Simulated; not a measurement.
# HCl4N, PBE: a self-consistent calculation at fixed positions

Program: an electronic-structure code (development build), plane waves with its own PAW datasets. The cell is a known structure type with other elements put in, at an estimated volume, with no exact symmetry. It was generated, and needn't be a real material.

## Input

Lengths are in Å, energies in eV and positions fractional. Keys for the starting density, mixing and convergence are left out.

```yaml
crystal:
  lattice:
    - [8.059881, 0.0, 0.0]
    - [0.016883, 8.062782, 0.0]
    - [-0.011723, -0.006183, 3.950082]
  atoms:
    - { symbol: H, position: [0.0, 0.0, 0.0] }
    - { symbol: Cl, position: [0.075, 0.268, 0.07] }
    - { symbol: Cl, position: [0.741, 0.071, 0.062] }
    - { symbol: Cl, position: [0.266, 0.938, 0.061] }
    - { symbol: "N", position: [0.013, 0.003, 0.611] }
    - { symbol: Cl, position: [0.934, 0.74, 0.06] }
kpoints:
  mp_grid: { grid: [3, 3, 5], shift: [0.0, 0.0, 0.5] }
magnetization:
  spin_polarized: false
scf:
  occupations: { method: fermi_dirac }
  lower_state_search: "off"
hamiltonian:
  pseudopotentials: { kind: paw }
  xc: pbe
basis:
  ecutwfc: 420
```

## Result

- Free energy: -4708.5915 eV per cell, -784.7653 eV per atom (its zero depends on the PAW datasets)
- Energy extrapolated to zero smearing: -4708.3876 eV per cell
- Valence electrons: 34
- k-points at the start of the run: 23
- Spin: not polarised

Electrons near each atom are the smooth valence density's integral over a sphere (radii in Å: H 0.66, Cl 1.28, N 1.02). The spheres may overlap, only waves up to 11 Å⁻¹ are summed, and the values aren't ionic charges.

| Atom | Electrons |
|---|---|
| H 1 | 0.44 |
| Cl 2 | 5.87 |
| Cl 3 | 5.88 |
| Cl 4 | 5.87 |
| N 5 | 4.03 |
| Cl 6 | 5.88 |

Long-wave Fourier components of the smooth valence density, as its integral over the cell times exp(-iG·r), in electrons:

| h k l | d, Å | Re | Im |
|---|---|---|---|
| 0 1 0 | 8.063 | 15.9 | -0.39 |
| 1 0 0 | 8.060 | 15.9 | -0.67 |
| 1 1 0 | 5.706 | 3.11 | -0.30 |
| 1 -1 0 | 5.694 | 3.64 | -0.31 |
| 0 2 0 | 4.031 | 1.45 | -0.05 |
| 2 0 0 | 4.030 | 1.02 | -0.55 |
| 0 0 1 | 3.950 | 14.7 | -4.66 |
| 1 2 0 | 3.608 | 2.97 | -0.32 |
| 2 1 0 | 3.608 | -11.0 | 0.52 |
| 1 -2 0 | 3.603 | -10.7 | -0.56 |
| 2 -1 0 | 3.602 | 2.99 | -0.60 |
| 1 0 -1 | 3.551 | 4.19 | 0.59 |
| 0 1 -1 | 3.549 | 4.57 | 0.32 |
| 0 1 1 | 3.545 | 4.00 | -0.36 |

This state isn't known to be the ground state.
